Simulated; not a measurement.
# Ge5CoC, PBE: a self-consistent calculation at fixed positions

Program: an electronic-structure code (development build), plane waves with its own PAW datasets. The cell is a known structure type with other elements put in, then strained and with its atoms displaced. It was generated, and needn't be a real material.

## Input

Lengths are in Å, energies in eV and positions fractional. Keys for the starting density, mixing and convergence are left out.

```yaml
crystal:
  lattice:
    - [3.821919, 0.032359, -0.016383]
    - [0.032359, 3.837164, -0.045651]
    - [-0.026703, -0.074404, 6.255703]
  atoms:
    - { symbol: Ge, position: [0.005344, 0.512876, 0.300355] }
    - { symbol: Ge, position: [0.512051, 0.989409, 0.31261] }
    - { symbol: Ge, position: [0.96537, 0.53225, 0.680095] }
    - { symbol: Ge, position: [0.487758, 0.987181, 0.648526] }
    - { symbol: Co, position: [0.966936, 0.027516, 0.498556], spin: 3.0 }
    - { symbol: Ge, position: [0.512972, 0.499507, 0.008111] }
    - { symbol: C, position: [0.989618, 0.012664, 0.010121] }
kpoints:
  mp_grid: { grid: [5, 5, 3], shift: [0.5, 0.0, 0.5] }
magnetization:
  spin_polarized: true
scf:
  occupations: { method: gaussian, width: 0.1533 }
hamiltonian:
  pseudopotentials: { kind: paw }
  xc: pbe
basis:
  ecutwfc: 420
```

## Result

- Free energy: -26841.6810 eV per cell, -3834.5259 eV per atom (its zero depends on the PAW datasets)
- Energy extrapolated to zero smearing: -26841.6601 eV per cell
- Valence electrons: 91
- k-points at the start of the run: 38
- Spin: collinear, with every site's spin moment under 0.01 μB

Electrons near each atom are the smooth valence density's integral over a sphere (radii in Å: Ge 1.40, Co 1.39, C 1.06). The spheres may overlap, only waves up to 11 Å⁻¹ are summed, and the values aren't ionic charges.

| Atom | Electrons |
|---|---|
| Ge 1 | 13.46 |
| Ge 2 | 13.82 |
| Ge 3 | 13.45 |
| Ge 4 | 13.89 |
| Co 5 | 18.41 |
| Ge 6 | 12.94 |
| C 7 | 3.21 |

Long-wave Fourier components of the smooth valence density, as its integral over the cell times exp(-iG·r), in electrons:

| h k l | d, Å | Re | Im |
|---|---|---|---|
| 0 0 1 | 6.254 | -21.3 | -3.07 |
| 0 1 0 | 3.836 | 6.11 | 1.98 |
| 1 0 0 | 3.821 | 5.58 | 5.96 |
| 0 1 -1 | 3.305 | -22.2 | 0.56 |
| 1 0 -1 | 3.273 | -17.1 | -3.24 |
| 1 0 1 | 3.249 | -18.9 | -1.64 |
| 0 1 1 | 3.236 | -24.2 | -0.15 |
| 0 0 2 | 3.127 | 1.01 | -5.28 |
| 1 1 0 | 2.730 | -13.2 | -0.76 |
| 1 -1 0 | 2.685 | -13.2 | 1.20 |
| 1 1 -1 | 2.523 | 11.5 | -1.43 |
| 1 1 1 | 2.482 | 15.7 | 0.21 |
| 1 -1 1 | 2.477 | 17.9 | -2.22 |
| 1 -1 -1 | 2.458 | 10.1 | -4.96 |

This state isn't known to be the ground state.
